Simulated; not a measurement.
# Mn2Fe4Si8, r2SCAN: a self-consistent calculation at fixed positions

Program: an electronic-structure code (development build), plane waves with its own PAW datasets. The cell is a known structure type with other elements put in, at an estimated volume. It was generated, and needn't be a real material.

## Input

Lengths are in Å, energies in eV and positions fractional. Keys for the starting density, mixing and convergence are left out.

```yaml
crystal:
  lattice:
    - [0.0, 4.666533, 4.666533]
    - [4.666533, 0.0, 4.666533]
    - [4.666533, 4.666533, 0.0]
  atoms:
    - { symbol: Mn, position: [0.0, 0.0, 0.0] }
    - { symbol: Mn, position: [0.25, 0.25, 0.25] }
    - { symbol: Fe, position: [0.625, 0.625, 0.625] }
    - { symbol: Fe, position: [0.125, 0.625, 0.625] }
    - { symbol: Fe, position: [0.625, 0.625, 0.125] }
    - { symbol: Fe, position: [0.625, 0.125, 0.625] }
    - { symbol: Si, position: [0.375, 0.375, 0.375] }
    - { symbol: Si, position: [0.375, 0.875, 0.875] }
    - { symbol: Si, position: [0.375, 0.375, 0.875] }
    - { symbol: Si, position: [0.875, 0.375, 0.875] }
    - { symbol: Si, position: [0.875, 0.375, 0.375] }
    - { symbol: Si, position: [0.875, 0.875, 0.875] }
    - { symbol: Si, position: [0.375, 0.875, 0.375] }
    - { symbol: Si, position: [0.875, 0.875, 0.375] }
kpoints:
  mp_grid: { grid: [4, 4, 4], shift: [0.0, 0.0, 0.0] }
magnetization:
  spin_polarized: false
scf:
  occupations: { method: fermi_dirac, width: 0.0182 }
  lower_state_search: "off"
hamiltonian:
  pseudopotentials: { kind: paw }
  xc: r2scan
basis:
  ecutwfc: 500
```

## Result

- Free energy: -30848.7910 eV per cell, -2203.4851 eV per atom (its zero depends on the PAW datasets)
- Energy extrapolated to zero smearing: -30848.7815 eV per cell
- Valence electrons: 126
- k-points at the start of the run: 8
- Spin: not polarised

Electrons near each atom are the smooth valence density's integral over a sphere (radii in Å: Mn 1.40, Fe 1.40, Si 1.40). The spheres may overlap, only waves up to 11 Å⁻¹ are summed, and the values aren't ionic charges.

| Atom | Electrons |
|---|---|
| Mn 1 | 15.88 |
| Mn 2 | 15.88 |
| Fe 3 | 16.22 |
| Fe 4 | 16.22 |
| Fe 5 | 16.22 |
| Fe 6 | 16.22 |
| Si 7 | 3.81 |
| Si 8 | 3.81 |
| Si 9 | 3.81 |
| Si 10 | 3.81 |
| Si 11 | 3.81 |
| Si 12 | 3.81 |
| Si 13 | 3.81 |
| Si 14 | 3.81 |

Long-wave Fourier components of the smooth valence density, as its integral over the cell times exp(-iG·r), in electrons:

| h k l | d, Å | Re | Im |
|---|---|---|---|
| 0 0 1 | 5.388 | -6.89 | 6.89 |
| 0 1 0 | 5.388 | -6.89 | 6.89 |
| 1 0 0 | 5.388 | -6.89 | 6.89 |
| 1 1 1 | 5.388 | -6.89 | -6.89 |
| 0 1 -1 | 3.300 | 22.3 | 0.00 |
| 1 0 -1 | 3.300 | 22.3 | 0.00 |
| 1 1 2 | 3.300 | 22.3 | 0.00 |
| 1 -1 0 | 3.300 | 22.3 | 0.00 |
| 1 2 1 | 3.300 | 22.3 | 0.00 |
| 2 1 1 | 3.300 | 22.3 | 0.00 |
| 0 1 2 | 2.814 | 25.8 | 25.8 |
| 0 2 1 | 2.814 | 25.8 | 25.8 |
| 1 0 2 | 2.814 | 25.8 | 25.8 |
| 1 1 -1 | 2.814 | 25.8 | -25.8 |

This state isn't known to be the ground state.
